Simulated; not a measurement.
# Ir8Sr4, r2SCAN: a self-consistent calculation at fixed positions

Program: an electronic-structure code (development build), plane waves with its own PAW datasets. The cell is strained, with displaced atoms. It was generated, and needn't be a real material.

## Input

Lengths are in Å, energies in eV and positions fractional. Keys for the starting density, mixing and convergence are left out.

```yaml
crystal:
  lattice:
    - [-3.884843, 7.639667, 3.861897]
    - [3.701604, -0.05712, 3.792898]
    - [3.697473, 3.752642, -0.052988]
  atoms:
    - { symbol: Ir, position: [0.328063, 0.922729, 0.627238] }
    - { symbol: Ir, position: [0.796912, 0.416086, 0.660786] }
    - { symbol: Ir, position: [0.059892, 0.6858, 0.588364] }
    - { symbol: Ir, position: [0.558662, 0.150112, 0.665906] }
    - { symbol: Ir, position: [0.310485, 0.936544, 0.102214] }
    - { symbol: Ir, position: [0.808282, 0.424297, 0.120741] }
    - { symbol: Ir, position: [0.310636, 0.437346, 0.623058] }
    - { symbol: Ir, position: [0.785446, 0.947196, 0.639183] }
    - { symbol: Sr, position: [0.000345, 0.002197, 0.011562] }
    - { symbol: Sr, position: [0.503818, 0.527826, 0.978026] }
    - { symbol: Sr, position: [0.104853, 0.373329, 0.266199] }
    - { symbol: Sr, position: [0.631617, 0.869944, 0.261709] }
kpoints:
  mp_grid: { grid: [2, 4, 4], shift: [0.0, 0.0, 0.0] }
magnetization:
  spin_polarized: false
scf:
  occupations: { method: fermi_dirac }
  lower_state_search: "off"
hamiltonian:
  pseudopotentials: { kind: paw }
  xc: r2scan
basis:
  ecutwfc: 500
```

## Result

- Free energy: -109812.4518 eV per cell, -9151.0377 eV per atom (its zero depends on the PAW datasets)
- Energy extrapolated to zero smearing: -109812.2910 eV per cell
- Valence electrons: 176
- k-points at the start of the run: 20
- Spin: not polarised

Electrons near each atom are the smooth valence density's integral over a sphere (radii in Å: Ir 1.40, Sr 1.40). The spheres may overlap, only waves up to 11 Å⁻¹ are summed, and the values aren't ionic charges.

| Atom | Electrons |
|---|---|
| Ir 1 | 16.17 |
| Ir 2 | 16.26 |
| Ir 3 | 16.07 |
| Ir 4 | 16.37 |
| Ir 5 | 16.20 |
| Ir 6 | 16.16 |
| Ir 7 | 16.09 |
| Ir 8 | 16.31 |
| Sr 9 | 8.26 |
| Sr 10 | 8.34 |
| Sr 11 | 8.26 |
| Sr 12 | 8.33 |

Long-wave Fourier components of the smooth valence density, as its integral over the cell times exp(-iG·r), in electrons:

| h k l | d, Å | Re | Im |
|---|---|---|---|
| 1 0 0 | 8.889 | -4.53 | 3.20 |
| 0 1 0 | 4.600 | 3.54 | 0.53 |
| 1 0 1 | 4.564 | -4.29 | -6.16 |
| 0 1 1 | 4.471 | 3.76 | -0.77 |
| 2 0 0 | 4.444 | -25.1 | 19.5 |
| 1 -1 0 | 4.391 | -30.6 | -15.9 |
| 0 0 1 | 4.383 | -19.5 | 28.2 |
| 1 1 1 | 4.302 | -17.1 | -29.7 |
| 1 1 0 | 3.836 | -0.70 | -2.06 |
| 2 0 1 | 3.800 | -2.97 | -0.08 |
| 1 -1 -1 | 3.744 | 3.24 | -0.65 |
| 1 0 -1 | 3.505 | 1.97 | 10.3 |
| 2 -1 0 | 3.496 | -1.00 | -3.26 |
| 2 1 1 | 3.464 | -0.69 | -1.60 |

This state isn't known to be the ground state.
